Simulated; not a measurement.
# Nb2MnBa3O9F, PBE: a self-consistent calculation at fixed positions

Program: an electronic-structure code (development build), plane waves with its own PAW datasets. The cell is a crystal's, with a point defect. It was generated, and needn't be a real material.

## Input

Lengths are in Å, energies in eV and positions fractional. Keys for the starting density, mixing and convergence are left out.

```yaml
crystal:
  lattice:
    - [2.988404, 5.192995, -0.049242]
    - [-2.944863, 5.167863, -0.047042]
    - [-0.002704, -0.068321, 7.187127]
  atoms:
    - { symbol: Nb, position: [0.334651, 0.332829, 0.182235] }
    - { symbol: Nb, position: [0.67411, 0.660228, 0.821894] }
    - { symbol: Mn, position: [0.004227, 0.996937, 0.506294] }
    - { symbol: Ba, position: [0.99608, 0.00474, 0.001716] }
    - { symbol: Ba, position: [0.325901, 0.331278, 0.665418] }
    - { symbol: Ba, position: [0.666788, 0.663438, 0.334037] }
    - { symbol: O, position: [0.497031, 0.504121, 0.002433] }
    - { symbol: O, position: [0.005465, 0.493054, 0.002372] }
    - { symbol: O, position: [0.493853, 0.007803, 0.999472] }
    - { symbol: O, position: [0.172436, 0.168608, 0.323154] }
    - { symbol: O, position: [0.653725, 0.170442, 0.327004] }
    - { symbol: O, position: [0.167639, 0.653889, 0.32051] }
    - { symbol: O, position: [0.345375, 0.82933, 0.680551] }
    - { symbol: O, position: [0.81881, 0.824606, 0.678623] }
    - { symbol: O, position: [0.830462, 0.340921, 0.680548] }
    - { symbol: F, position: [0.016689, 0.802973, 0.669237] }
kpoints:
  mp_grid: { grid: [4, 4, 3], shift: [0.5, 0.5, 0.0] }
magnetization:
  spin_polarized: false
scf:
  occupations: { method: fermi_dirac }
  lower_state_search: "off"
hamiltonian:
  pseudopotentials: { kind: paw }
  xc: pbe
basis:
  ecutwfc: 420
```

## Result

- Free energy: -36771.6709 eV per cell, -2298.2294 eV per atom (its zero depends on the PAW datasets)
- Energy extrapolated to zero smearing: -36771.6044 eV per cell
- Valence electrons: 132
- k-points at the start of the run: 24
- Spin: not polarised

Electrons near each atom are the smooth valence density's integral over a sphere (radii in Å: Nb 1.40, Mn 1.40, Ba 1.40, O 0.95, F 0.96). The spheres may overlap, only waves up to 11 Å⁻¹ are summed, and the values aren't ionic charges.

| Atom | Electrons |
|---|---|
| Nb 1 | 11.89 |
| Nb 2 | 11.95 |
| Mn 3 | 15.54 |
| Ba 4 | 7.38 |
| Ba 5 | 7.40 |
| Ba 6 | 7.36 |
| O 7 | 5.65 |
| O 8 | 5.67 |
| O 9 | 5.67 |
| O 10 | 5.66 |
| O 11 | 5.67 |
| O 12 | 5.69 |
| O 13 | 5.69 |
| O 14 | 6.71 |
| O 15 | 5.69 |
| F 16 | 7.68 |

Long-wave Fourier components of the smooth valence density, as its integral over the cell times exp(-iG·r), in electrons:

| h k l | d, Å | Re | Im |
|---|---|---|---|
| 0 0 1 | 7.186 | -5.25 | 5.91 |
| 1 1 0 | 5.180 | 3.62 | 4.86 |
| 1 0 0 | 5.167 | 8.21 | -1.25 |
| 0 1 0 | 5.130 | 3.49 | 5.06 |
| 1 1 -1 | 4.240 | -26.1 | -4.92 |
| 1 0 -1 | 4.215 | -3.32 | -5.18 |
| 0 1 -1 | 4.193 | 3.07 | -5.07 |
| 1 0 1 | 4.176 | -31.3 | 6.29 |
| 1 1 1 | 4.165 | -5.11 | -0.43 |
| 0 1 1 | 4.158 | -34.8 | -0.92 |
| 0 0 2 | 3.593 | -4.93 | -5.15 |
| 2 1 0 | 2.995 | 23.4 | 3.74 |
| 1 1 -2 | 2.979 | 1.27 | 0.43 |
| 1 2 0 | 2.974 | 16.8 | 3.99 |

This state isn't known to be the ground state.
